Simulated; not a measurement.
# Ca4HgP2, PBE0: a self-consistent calculation at fixed positions

Program: an electronic-structure code (development build), plane waves with its own PAW datasets. The cell is a known structure type with other elements put in, at an estimated volume. It was generated, and needn't be a real material.

## Input

Lengths are in Å, energies in eV and positions fractional. Keys for the starting density, mixing and convergence are left out.

```yaml
crystal:
  lattice:
    - [5.301188, 0.0, 0.0]
    - [-2.650594, 4.590969, 0.0]
    - [0.0, -3.060642, 8.978919]
  atoms:
    - { symbol: Ca, position: [0.2075, 0.415, 0.6225] }
    - { symbol: Ca, position: [0.7925, 0.585, 0.3775] }
    - { symbol: Hg, position: [0.0, 0.0, 0.0] }
    - { symbol: P, position: [0.0933, 0.1866, 0.2799] }
    - { symbol: P, position: [0.9067, 0.8134, 0.7201] }
    - { symbol: Ca, position: [0.4019, 0.8038, 0.2057] }
    - { symbol: Ca, position: [0.5981, 0.1962, 0.7943] }
kpoints:
  mp_grid: { grid: [3, 3, 1], shift: [0, 0, 0] }
magnetization:
  spin_polarized: false
scf:
  occupations: { method: fermi_dirac }
hamiltonian:
  pseudopotentials: { kind: paw }
  xc: pbe0
basis:
  ecutwfc: 420
```

## Result

The hybrid ran on the mesh above. Its free energy and density were then corrected to a 4×4×2 mesh, by adding the change that a PBE run showed between the two meshes.

- Free energy: -22601.0819 eV per cell, -3228.7260 eV per atom (its zero depends on the PAW datasets)
- Valence electrons: 70
- k-points at the start of the run: 4
- Spin: not polarised

Electrons near each atom are the smooth valence density's integral over a sphere (radii in Å: Ca 1.40, Hg 1.40, P 1.39). The spheres may overlap, only waves up to 11 Å⁻¹ are summed, and the values aren't ionic charges.

| Atom | Electrons |
|---|---|
| Ca 1 | 8.33 |
| Ca 2 | 8.33 |
| Hg 3 | 18.61 |
| P 4 | 4.42 |
| P 5 | 4.42 |
| Ca 6 | 8.31 |
| Ca 7 | 8.31 |

Long-wave Fourier components of the smooth valence density, as its integral over the cell times exp(-iG·r), in electrons:

| h k l | d, Å | Re | Im |
|---|---|---|---|
| 0 0 1 | 8.979 | 9.12 | 0.00 |
| 0 1 -1 | 4.526 | 13.4 | 0.00 |
| 1 0 0 | 4.526 | 13.5 | 0.00 |
| 1 -1 0 | 4.526 | 13.5 | 0.00 |
| 0 0 2 | 4.489 | -1.59 | 0.00 |
| 1 0 -1 | 4.345 | 10.8 | 0.00 |
| 1 -1 1 | 4.345 | 10.8 | 0.00 |
| 0 1 0 | 4.345 | 10.7 | 0.00 |
| 0 1 -2 | 3.793 | 6.95 | 0.00 |
| 1 0 1 | 3.793 | 6.96 | 0.00 |
| 1 -1 -1 | 3.793 | 6.96 | 0.00 |
| 1 0 -2 | 3.494 | 33.5 | 0.00 |
| 1 -1 2 | 3.494 | 33.5 | 0.00 |
| 0 1 1 | 3.494 | 33.4 | 0.00 |

This state isn't known to be the ground state.
